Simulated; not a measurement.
# RuSr2H6, r2SCAN: a self-consistent calculation at fixed positions

Program: an electronic-structure code (development build), plane waves with its own PAW datasets. The cell is a slab in vacuum. It was generated, and needn't be a real material.

## Input

Lengths are in Å, energies in eV and positions fractional. Keys for the starting density, mixing and convergence are left out.

```yaml
crystal:
  lattice:
    - [5.232436, 0.0, 0.0]
    - [2.575443, -4.519358, 0.0]
    - [0.0, 0.0, 19.04079879]
  atoms:
    - { symbol: Ru, position: [0.83709, 0.823517, 0.50016437] }
    - { symbol: Sr, position: [0.491248, 0.490256, 0.55311267] }
    - { symbol: Sr, position: [0.144671, 0.179976, 0.45014101] }
    - { symbol: H, position: [0.524924, 0.99624, 0.54926274] }
    - { symbol: H, position: [0.68518, 0.133673, 0.45347672] }
    - { symbol: H, position: [0.117704, 0.689039, 0.44640984] }
    - { symbol: H, position: [0.974257, 0.560728, 0.55359016] }
    - { symbol: H, position: [0.973727, 0.990464, 0.55316348] }
    - { symbol: H, position: [0.68815, 0.695937, 0.45020774] }
kpoints:
  mp_grid: { grid: [4, 4, 1], shift: [0.5, 0.0, 0.0] }
magnetization:
  spin_polarized: false
scf:
  occupations: { method: fermi_dirac }
  lower_state_search: "off"
hamiltonian:
  pseudopotentials: { kind: paw }
  xc: r2scan
efield:
  axis: 3
  dipole_correction: true
basis:
  ecutwfc: 500
```

## Result

- Free energy: -13100.8601 eV per cell, -1455.6511 eV per atom (its zero depends on the PAW datasets)
- Energy extrapolated to zero smearing: -13100.8601 eV per cell
- Valence electrons: 42
- k-points at the start of the run: 8
- Spin: not polarised

Electrons near each atom are the smooth valence density's integral over a sphere (radii in Å: Ru 1.40, Sr 1.40, H 0.66). The spheres may overlap, only waves up to 11 Å⁻¹ are summed, and the values aren't ionic charges.

| Atom | Electrons |
|---|---|
| Ru 1 | 15.99 |
| Sr 2 | 8.04 |
| Sr 3 | 8.05 |
| H 4 | 0.71 |
| H 5 | 0.72 |
| H 6 | 0.73 |
| H 7 | 0.77 |
| H 8 | 0.70 |
| H 9 | 0.76 |

Long-wave Fourier components of the smooth valence density, as its integral over the cell times exp(-iG·r), in electrons:

| h k l | d, Å | Re | Im |
|---|---|---|---|
| 0 0 1 | 19.041 | -40.0 | 0.24 |
| 0 0 2 | 9.520 | 34.6 | -0.39 |
| 0 0 3 | 6.347 | -26.9 | 0.40 |
| 0 0 4 | 4.760 | 18.5 | -0.27 |
| 1 0 0 | 4.546 | 5.06 | 6.92 |
| 0 1 0 | 4.519 | 2.89 | 6.58 |
| 1 1 0 | 4.511 | -4.16 | 7.35 |
| 1 0 1 | 4.422 | -6.36 | -9.99 |
| 1 0 -1 | 4.422 | -3.80 | -4.05 |
| 0 1 1 | 4.397 | -4.46 | -9.26 |
| 0 1 -1 | 4.397 | -1.58 | -4.14 |
| 1 1 1 | 4.389 | 2.46 | -4.74 |
| 1 1 -1 | 4.389 | 6.08 | -10.0 |
| 1 0 2 | 4.102 | 7.48 | 12.7 |

This state isn't known to be the ground state.
